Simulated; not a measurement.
# H4S4C4N4, r2SCAN: a self-consistent calculation at fixed positions

Program: an electronic-structure code (development build), plane waves with its own PAW datasets. The cell is a known structure type with other elements put in, then strained and with its atoms displaced. It was generated, and needn't be a real material.

## Input

Lengths are in Å, energies in eV and positions fractional. Keys for the starting density, mixing and convergence are left out.

```yaml
crystal:
  lattice:
    - [4.040256, 3.670823, -0.00037]
    - [4.040318, -3.670891, 0.001934]
    - [0.49187, 0.002355, -7.516697]
  atoms:
    - { symbol: H, position: [0.456495, 0.767809, 0.898851] }
    - { symbol: H, position: [0.226297, 0.538102, 0.593933] }
    - { symbol: H, position: [0.540622, 0.252316, 0.093924] }
    - { symbol: H, position: [0.768152, 0.456157, 0.400777] }
    - { symbol: S, position: [0.692281, 0.763742, 0.196677] }
    - { symbol: S, position: [0.226003, 0.300403, 0.297287] }
    - { symbol: S, position: [0.289144, 0.223579, 0.803602] }
    - { symbol: S, position: [0.76112, 0.712796, 0.703737] }
    - { symbol: C, position: [0.972755, 0.734363, 0.112237] }
    - { symbol: C, position: [0.250181, 0.048239, 0.380578] }
    - { symbol: C, position: [0.03964, 0.240646, 0.890103] }
    - { symbol: C, position: [0.755432, 0.955005, 0.59785] }
    - { symbol: "N", position: [0.16397, 0.751368, 0.046504] }
    - { symbol: "N", position: [0.254658, 0.848011, 0.453827] }
    - { symbol: "N", position: [0.862252, 0.260756, 0.961686] }
    - { symbol: "N", position: [0.752925, 0.149826, 0.543701] }
kpoints:
  mp_grid: { grid: [4, 4, 3], shift: [0.0, 0.0, 0.0] }
magnetization:
  spin_polarized: false
scf:
  occupations: { method: cold, width: 0.0236 }
  lower_state_search: "off"
hamiltonian:
  pseudopotentials: { kind: paw }
  xc: r2scan
basis:
  ecutwfc: 500
```

## Result

- Free energy: -6216.5459 eV per cell, -388.5341 eV per atom (its zero depends on the PAW datasets)
- Energy extrapolated to zero smearing: -6216.5459 eV per cell
- Valence electrons: 64
- k-points at the start of the run: 26
- Spin: not polarised

Electrons near each atom are the smooth valence density's integral over a sphere (radii in Å: H 0.66, S 1.32, C 1.06, N 1.02). The spheres may overlap, only waves up to 11 Å⁻¹ are summed, and the values aren't ionic charges.

| Atom | Electrons |
|---|---|
| H 1 | 0.35 |
| H 2 | 0.34 |
| H 3 | 0.34 |
| H 4 | 0.35 |
| S 5 | 5.55 |
| S 6 | 5.87 |
| S 7 | 5.88 |
| S 8 | 5.81 |
| C 9 | 4.99 |
| C 10 | 5.04 |
| C 11 | 5.52 |
| C 12 | 5.29 |
| N 13 | 5.33 |
| N 14 | 5.19 |
| N 15 | 5.49 |
| N 16 | 5.39 |

Long-wave Fourier components of the smooth valence density, as its integral over the cell times exp(-iG·r), in electrons:

| h k l | d, Å | Re | Im |
|---|---|---|---|
| 0 0 1 | 7.517 | 0.37 | -0.68 |
| 0 1 0 | 5.429 | 8.32 | 0.06 |
| 1 0 0 | 5.428 | 8.60 | -0.78 |
| 1 0 1 | 4.496 | 0.44 | -0.64 |
| 0 1 1 | 4.495 | -1.46 | 0.42 |
| 0 1 -1 | 4.313 | -13.2 | -0.73 |
| 1 0 -1 | 4.311 | 13.2 | -1.02 |
| 1 1 0 | 4.032 | -4.06 | -1.66 |
| 0 0 2 | 3.758 | 5.02 | 0.00 |
| 1 -1 0 | 3.671 | 1.61 | 0.97 |
| 1 1 1 | 3.653 | -0.11 | -1.44 |
| 1 1 -1 | 3.460 | -0.07 | -0.93 |
| 1 -1 1 | 3.299 | -5.34 | 0.48 |
| 1 -1 -1 | 3.298 | 4.70 | -0.99 |

This state isn't known to be the ground state.
